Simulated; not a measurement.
# NbSe4Cu2N, r2SCAN: a self-consistent calculation at fixed positions

Program: an electronic-structure code (development build), plane waves with its own PAW datasets. The cell is a known structure type with other elements put in, at an estimated volume. It was generated, and needn't be a real material.

## Input

Lengths are in Å, energies in eV and positions fractional. Keys for the starting density, mixing and convergence are left out.

```yaml
crystal:
  lattice:
    - [0.0, 5.462418, 0.0]
    - [5.462418, 0.0, 0.0]
    - [2.731209, 2.731209, -5.350101]
  atoms:
    - { symbol: Nb, position: [0.5, 0.5, 0.0] }
    - { symbol: Se, position: [0.3973, 0.3973, 0.7236] }
    - { symbol: Se, position: [0.6027, 0.1209, 0.2764] }
    - { symbol: Se, position: [0.8791, 0.8791, 0.7236] }
    - { symbol: Se, position: [0.1209, 0.6027, 0.2764] }
    - { symbol: Cu, position: [0.75, 0.25, 0.5] }
    - { symbol: Cu, position: [0.25, 0.75, 0.5] }
    - { symbol: "N", position: [0.0, 0.0, 0.0] }
kpoints:
  mp_grid: { grid: [4, 4, 4], shift: [0.0, 0.0, 0.0] }
magnetization:
  spin_polarized: false
scf:
  occupations: { method: fermi_dirac }
  lower_state_search: "off"
hamiltonian:
  pseudopotentials: { kind: paw }
  xc: r2scan
basis:
  ecutwfc: 500
```

## Result

- Free energy: -40120.9916 eV per cell, -5015.1240 eV per atom (its zero depends on the PAW datasets)
- Energy extrapolated to zero smearing: -40120.9260 eV per cell
- Valence electrons: 120
- k-points at the start of the run: 13
- Spin: not polarised

Electrons near each atom are the smooth valence density's integral over a sphere (radii in Å: Nb 1.40, Se 1.40, Cu 1.40, N 1.02). The spheres may overlap, only waves up to 11 Å⁻¹ are summed, and the values aren't ionic charges.

| Atom | Electrons |
|---|---|
| Nb 1 | 11.65 |
| Se 2 | 15.30 |
| Se 3 | 15.30 |
| Se 4 | 15.30 |
| Se 5 | 15.30 |
| Cu 6 | 19.06 |
| Cu 7 | 19.06 |
| N 8 | 4.26 |

Long-wave Fourier components of the smooth valence density, as its integral over the cell times exp(-iG·r), in electrons:

| h k l | d, Å | Re | Im |
|---|---|---|---|
| 0 0 1 | 5.350 | -29.1 | 0.00 |
| 0 1 0 | 4.865 | -7.53 | 0.00 |
| 1 0 0 | 4.865 | -7.53 | 0.00 |
| 0 1 1 | 4.865 | -7.53 | 0.00 |
| 1 0 1 | 4.865 | -7.53 | 0.00 |
| 1 1 1 | 3.862 | -19.4 | 0.00 |
| 1 -1 0 | 3.862 | -19.4 | 0.00 |
| 1 1 0 | 3.132 | 40.1 | 43.9 |
| 1 1 2 | 3.132 | 40.1 | -43.9 |
| 1 -1 1 | 3.132 | 40.1 | 43.9 |
| 1 -1 -1 | 3.132 | 40.1 | -43.9 |
| 0 1 -1 | 2.986 | -1.25 | 0.00 |
| 1 0 -1 | 2.986 | -1.25 | 0.00 |
| 0 1 2 | 2.986 | -1.25 | 0.00 |

This state isn't known to be the ground state.
